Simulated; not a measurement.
# P2ScH2O6, a composed functional: a self-consistent calculation at fixed positions

Program: an electronic-structure code (development build), plane waves with its own PAW datasets. The cell is a known structure type with other elements put in, then strained and with its atoms displaced. It was generated, and needn't be a real material.

## Input

Lengths are in Å, energies in eV and positions fractional. Keys for the starting density, mixing and convergence are left out.

```yaml
crystal:
  lattice:
    - [5.370478, 0.03932, 0.027188]
    - [-2.651187, 4.619041, -0.096498]
    - [0.027996, -0.098574, 5.893739]
  atoms:
    - { symbol: P, position: [0.341008, 0.687059, 0.311795] }
    - { symbol: P, position: [0.653439, 0.325187, 0.728261] }
    - { symbol: Sc, position: [0.995842, 0.994625, 0.997951] }
    - { symbol: H, position: [0.333893, 0.655902, 0.540315] }
    - { symbol: H, position: [0.682051, 0.349408, 0.432296] }
    - { symbol: O, position: [0.172636, 0.801938, 0.210275] }
    - { symbol: O, position: [0.133911, 0.325307, 0.231681] }
    - { symbol: O, position: [0.614145, 0.802765, 0.215195] }
    - { symbol: O, position: [0.829471, 0.182899, 0.784333] }
    - { symbol: O, position: [0.8129, 0.653039, 0.78278] }
    - { symbol: O, position: [0.374723, 0.185819, 0.783456] }
kpoints:
  mp_grid: { grid: [4, 4, 3], shift: [0.5, 0.0, 0.0] }
magnetization:
  spin_polarized: false
scf:
  occupations: { method: gaussian, width: 0.027 }
  lower_state_search: "off"
hamiltonian:
  pseudopotentials: { kind: paw }
  xc: { exchange: slater, correlation: pbe }
basis:
  ecutwfc: 420
```

## Result

- Free energy: -6805.0752 eV per cell, -618.6432 eV per atom (its zero depends on the PAW datasets)
- Energy extrapolated to zero smearing: -6805.0723 eV per cell
- Valence electrons: 59
- k-points at the start of the run: 24
- Spin: not polarised

Electrons near each atom are the smooth valence density's integral over a sphere (radii in Å: P 1.39, Sc 1.40, H 0.66, O 0.95). The spheres may overlap, only waves up to 11 Å⁻¹ are summed, and the values aren't ionic charges.

| Atom | Electrons |
|---|---|
| P 1 | 9.07 |
| P 2 | 9.59 |
| Sc 3 | 9.92 |
| H 4 | 0.75 |
| H 5 | 0.51 |
| O 6 | 5.88 |
| O 7 | 5.59 |
| O 8 | 5.95 |
| O 9 | 5.82 |
| O 10 | 5.82 |
| O 11 | 6.05 |

Long-wave Fourier components of the smooth valence density, as its integral over the cell times exp(-iG·r), in electrons:

| h k l | d, Å | Re | Im |
|---|---|---|---|
| 0 0 1 | 5.891 | 12.3 | 0.20 |
| 1 0 0 | 4.677 | 7.10 | 0.86 |
| 0 1 0 | 4.636 | 7.09 | 0.40 |
| 1 -1 0 | 4.617 | 6.30 | 0.70 |
| 0 1 -1 | 3.706 | -4.13 | 0.11 |
| 1 -1 1 | 3.681 | 22.1 | 0.61 |
| 1 0 -1 | 3.679 | 21.9 | 2.12 |
| 1 0 1 | 3.648 | -4.45 | -0.13 |
| 1 -1 -1 | 3.589 | -5.07 | -2.34 |
| 0 1 1 | 3.583 | 21.9 | 0.42 |
| 0 0 2 | 2.945 | -19.5 | 1.40 |
| 1 1 0 | 2.696 | 1.91 | -1.90 |
| 2 -1 0 | 2.685 | 1.47 | 2.59 |
| 1 -2 0 | 2.662 | 1.45 | 0.23 |

This state isn't known to be the ground state.
